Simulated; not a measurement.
# N6Mg6B2, a composed functional: a self-consistent calculation at fixed positions

Program: an electronic-structure code (development build), plane waves with its own PAW datasets. The cell is strained, with displaced atoms. It was generated, and needn't be a real material.

## Input

Lengths are in Å, energies in eV and positions fractional. Keys for the starting density, mixing and convergence are left out.

```yaml
crystal:
  lattice:
    - [1.751325, 3.096003, 0.01994]
    - [-1.78459, 3.115215, -0.005017]
    - [0.112905, 0.038978, 16.063962]
  atoms:
    - { symbol: "N", position: [0.319172, 0.351158, 0.253582] }
    - { symbol: "N", position: [0.664821, 0.678655, 0.751738] }
    - { symbol: "N", position: [0.991837, 0.012848, 0.080923] }
    - { symbol: "N", position: [0.994215, 0.004311, 0.583161] }
    - { symbol: "N", position: [0.981452, 0.0011, 0.420342] }
    - { symbol: "N", position: [0.003096, 0.005234, 0.913413] }
    - { symbol: Mg, position: [0.325299, 0.335085, 0.121362] }
    - { symbol: Mg, position: [0.666008, 0.652915, 0.626726] }
    - { symbol: Mg, position: [0.3303, 0.326979, 0.377128] }
    - { symbol: Mg, position: [0.678558, 0.662629, 0.877191] }
    - { symbol: Mg, position: [0.988954, 0.014051, 0.248577] }
    - { symbol: Mg, position: [0.99511, 0.011172, 0.746047] }
    - { symbol: B, position: [0.996852, 0.998365, 0.000713] }
    - { symbol: B, position: [0.99284, 0.008687, 0.50017] }
kpoints:
  mp_grid: { grid: [6, 6, 2], shift: [0.5, 0.5, 0.5] }
magnetization:
  spin_polarized: false
scf:
  occupations: { method: gaussian, width: 0.1033 }
  lower_state_search: "off"
hamiltonian:
  pseudopotentials: { kind: paw }
  xc: { exchange: { rpbe: 0.81, b88: 0.19 }, correlation: vwn5 }
basis:
  ecutwfc: 420
```

## Result

- Free energy: -14321.5238 eV per cell, -1022.9660 eV per atom (its zero depends on the PAW datasets)
- Energy extrapolated to zero smearing: -14321.5238 eV per cell
- Valence electrons: 96
- k-points at the start of the run: 36
- Spin: not polarised

Electrons near each atom are the smooth valence density's integral over a sphere (radii in Å: N 1.02, Mg 1.40, B 1.15). The spheres may overlap, only waves up to 11 Å⁻¹ are summed, and the values aren't ionic charges.

| Atom | Electrons |
|---|---|
| N 1 | 5.01 |
| N 2 | 5.03 |
| N 3 | 5.30 |
| N 4 | 5.23 |
| N 5 | 5.30 |
| N 6 | 5.15 |
| Mg 7 | 9.32 |
| Mg 8 | 9.44 |
| Mg 9 | 9.43 |
| Mg 10 | 9.47 |
| Mg 11 | 9.50 |
| Mg 12 | 9.52 |
| B 13 | 4.41 |
| B 14 | 4.66 |

Long-wave Fourier components of the smooth valence density, as its integral over the cell times exp(-iG·r), in electrons:

| h k l | d, Å | Re | Im |
|---|---|---|---|
| 0 0 1 | 16.063 | -0.07 | 0.50 |
| 0 0 2 | 8.031 | -12.8 | -0.23 |
| 0 0 3 | 5.354 | 0.79 | -0.56 |
| 0 0 4 | 4.016 | -11.6 | 0.82 |
| 0 0 5 | 3.212 | -1.91 | -1.86 |
| 1 1 0 | 3.105 | 13.2 | -0.58 |
| 0 1 0 | 3.087 | 13.0 | -1.90 |
| 1 0 0 | 3.058 | 14.6 | 1.32 |
| 1 1 1 | 3.052 | 23.2 | 0.04 |
| 1 1 -1 | 3.046 | -24.8 | -0.77 |
| 0 1 -1 | 3.037 | 23.4 | 0.23 |
| 0 1 1 | 3.026 | -23.9 | 0.36 |
| 1 0 1 | 3.013 | -23.4 | -0.37 |
| 1 0 -1 | 2.996 | 23.8 | 0.10 |

This state isn't known to be the ground state.
